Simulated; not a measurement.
# Cs2Gd2Mn2Se6, r2SCAN: a self-consistent calculation at fixed positions

Program: an electronic-structure code (development build), plane waves with its own PAW datasets. The cell is strained, with displaced atoms. It was generated, and needn't be a real material.

## Input

Lengths are in Å, energies in eV and positions fractional. Keys for the starting density, mixing and convergence are left out.

```yaml
crystal:
  lattice:
    - [4.189729, -0.029052, -0.082524]
    - [2.148918, -8.064938, 0.101301]
    - [0.217012, 0.201494, -10.963352]
  atoms:
    - { symbol: Cs, position: [0.755949, 0.500056, 0.745731] }
    - { symbol: Cs, position: [0.288617, 0.455017, 0.25303] }
    - { symbol: Gd, position: [0.986106, 0.998577, 0.003399] }
    - { symbol: Gd, position: [0.986995, 0.990071, 0.496553] }
    - { symbol: Mn, position: [0.504247, 0.077859, 0.746422] }
    - { symbol: Mn, position: [0.556623, 0.930236, 0.254536] }
    - { symbol: Se, position: [0.384867, 0.252519, 0.942808] }
    - { symbol: Se, position: [0.609531, 0.775342, 0.453847] }
    - { symbol: Se, position: [0.620644, 0.753529, 0.040769] }
    - { symbol: Se, position: [0.357548, 0.253266, 0.558142] }
    - { symbol: Se, position: [0.093941, 0.908322, 0.751398] }
    - { symbol: Se, position: [0.938766, 0.117109, 0.270675] }
kpoints:
  mp_grid: { grid: [5, 3, 2], shift: [0.5, 0.0, 0.5] }
magnetization:
  spin_polarized: false
scf:
  occupations: { method: fermi_dirac }
  lower_state_search: standard
hamiltonian:
  pseudopotentials: { kind: paw }
  xc: r2scan
basis:
  ecutwfc: 500
```

## Result

- Free energy: -70737.3653 eV per cell, -5894.7804 eV per atom (its zero depends on the PAW datasets)
- Energy extrapolated to zero smearing: -70737.1389 eV per cell
- Valence electrons: 180
- k-points at the start of the run: 15
- Spin: not polarised

Electrons near each atom are the smooth valence density's integral over a sphere (radii in Å: Cs 1.40, Gd 1.40, Mn 1.40, Se 1.40). The spheres may overlap, only waves up to 11 Å⁻¹ are summed, and the values aren't ionic charges.

| Atom | Electrons |
|---|---|
| Cs 1 | 6.70 |
| Cs 2 | 6.68 |
| Gd 3 | 15.77 |
| Gd 4 | 15.87 |
| Mn 5 | 14.26 |
| Mn 6 | 14.13 |
| Se 7 | 15.04 |
| Se 8 | 15.13 |
| Se 9 | 15.01 |
| Se 10 | 15.03 |
| Se 11 | 15.13 |
| Se 12 | 15.14 |

Long-wave Fourier components of the smooth valence density, as its integral over the cell times exp(-iG·r), in electrons:

| h k l | d, Å | Re | Im |
|---|---|---|---|
| 0 0 1 | 10.952 | -2.80 | 2.05 |
| 0 1 0 | 8.046 | 69.2 | -3.69 |
| 0 1 -1 | 6.600 | -14.4 | 1.56 |
| 0 1 1 | 6.374 | 7.43 | 0.14 |
| 0 0 2 | 5.476 | 8.67 | 4.65 |
| 0 1 -2 | 4.606 | -4.43 | 3.08 |
| 0 1 2 | 4.452 | -3.04 | 11.1 |
| 1 1 0 | 4.067 | -9.20 | 3.84 |
| 1 0 0 | 4.038 | -12.9 | 2.99 |
| 0 2 0 | 4.023 | 4.49 | 8.03 |
| 1 1 1 | 3.849 | -11.7 | 1.07 |
| 1 0 1 | 3.848 | 15.7 | -0.85 |
| 0 2 -1 | 3.822 | 0.46 | -3.76 |
| 1 1 -1 | 3.776 | 13.8 | 0.18 |

This state isn't known to be the ground state.
